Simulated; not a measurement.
# Ru4Ge2O8, a composed functional: a self-consistent calculation at fixed positions

Program: an electronic-structure code (development build), plane waves with its own PAW datasets. The cell is a known structure type with other elements put in, at an estimated volume. It was generated, and needn't be a real material.

## Input

Lengths are in Å, energies in eV and positions fractional. Keys for the starting density, mixing and convergence are left out.

```yaml
crystal:
  lattice:
    - [0.0, 4.25115225, 4.25115225]
    - [4.25115225, 0.0, 4.25115225]
    - [4.25115225, 4.25115225, 0.0]
  atoms:
    - { symbol: Ru, position: [0.625, 0.625, 0.625] }
    - { symbol: Ru, position: [0.125, 0.625, 0.625] }
    - { symbol: Ru, position: [0.625, 0.625, 0.125] }
    - { symbol: Ru, position: [0.625, 0.125, 0.625] }
    - { symbol: Ge, position: [0.0, 0.0, 0.0] }
    - { symbol: Ge, position: [0.25, 0.25, 0.25] }
    - { symbol: O, position: [0.3678, 0.3678, 0.3678] }
    - { symbol: O, position: [0.3534, 0.8822, 0.8822] }
    - { symbol: O, position: [0.3678, 0.3678, 0.8966] }
    - { symbol: O, position: [0.8822, 0.3534, 0.8822] }
    - { symbol: O, position: [0.8966, 0.3678, 0.3678] }
    - { symbol: O, position: [0.8822, 0.8822, 0.8822] }
    - { symbol: O, position: [0.3678, 0.8966, 0.3678] }
    - { symbol: O, position: [0.8822, 0.8822, 0.3534] }
kpoints:
  mp_grid: { grid: [4, 4, 4], shift: [0.0, 0.0, 0.0] }
magnetization:
  spin_polarized: false
scf:
  occupations: { method: fermi_dirac }
  lower_state_search: "off"
hamiltonian:
  pseudopotentials: { kind: paw }
  xc: { exchange: r2scan, correlation: pbesol }
basis:
  ecutwfc: 500
```

## Result

- Free energy: -36761.4961 eV per cell, -2625.8211 eV per atom (its zero depends on the PAW datasets)
- Energy extrapolated to zero smearing: -36761.4595 eV per cell
- Valence electrons: 140
- k-points at the start of the run: 8
- Spin: not polarised

Electrons near each atom are the smooth valence density's integral over a sphere (radii in Å: Ru 1.40, Ge 1.40, O 0.95). The spheres may overlap, only waves up to 11 Å⁻¹ are summed, and the values aren't ionic charges.

| Atom | Electrons |
|---|---|
| Ru 1 | 15.05 |
| Ru 2 | 15.05 |
| Ru 3 | 15.05 |
| Ru 4 | 15.05 |
| Ge 5 | 15.24 |
| Ge 6 | 15.24 |
| O 7 | 5.82 |
| O 8 | 5.82 |
| O 9 | 5.82 |
| O 10 | 5.82 |
| O 11 | 5.82 |
| O 12 | 5.82 |
| O 13 | 5.82 |
| O 14 | 5.82 |

Long-wave Fourier components of the smooth valence density, as its integral over the cell times exp(-iG·r), in electrons:

| h k l | d, Å | Re | Im |
|---|---|---|---|
| 0 0 1 | 4.909 | -4.68 | 4.68 |
| 0 1 0 | 4.909 | -4.68 | 4.68 |
| 1 0 0 | 4.909 | -4.68 | 4.68 |
| 1 1 1 | 4.909 | -4.68 | -4.68 |
| 0 1 -1 | 3.006 | 19.3 | 0.00 |
| 1 0 -1 | 3.006 | 19.3 | 0.00 |
| 1 1 2 | 3.006 | 19.3 | 0.00 |
| 1 2 1 | 3.006 | 19.3 | 0.00 |
| 1 -1 0 | 3.006 | 19.3 | 0.00 |
| 2 1 1 | 3.006 | 19.3 | 0.00 |
| 0 1 2 | 2.563 | 20.9 | 20.9 |
| 0 2 1 | 2.563 | 20.9 | 20.9 |
| 1 0 2 | 2.563 | 20.9 | 20.9 |
| 1 1 -1 | 2.563 | 20.9 | -20.9 |

This state isn't known to be the ground state.
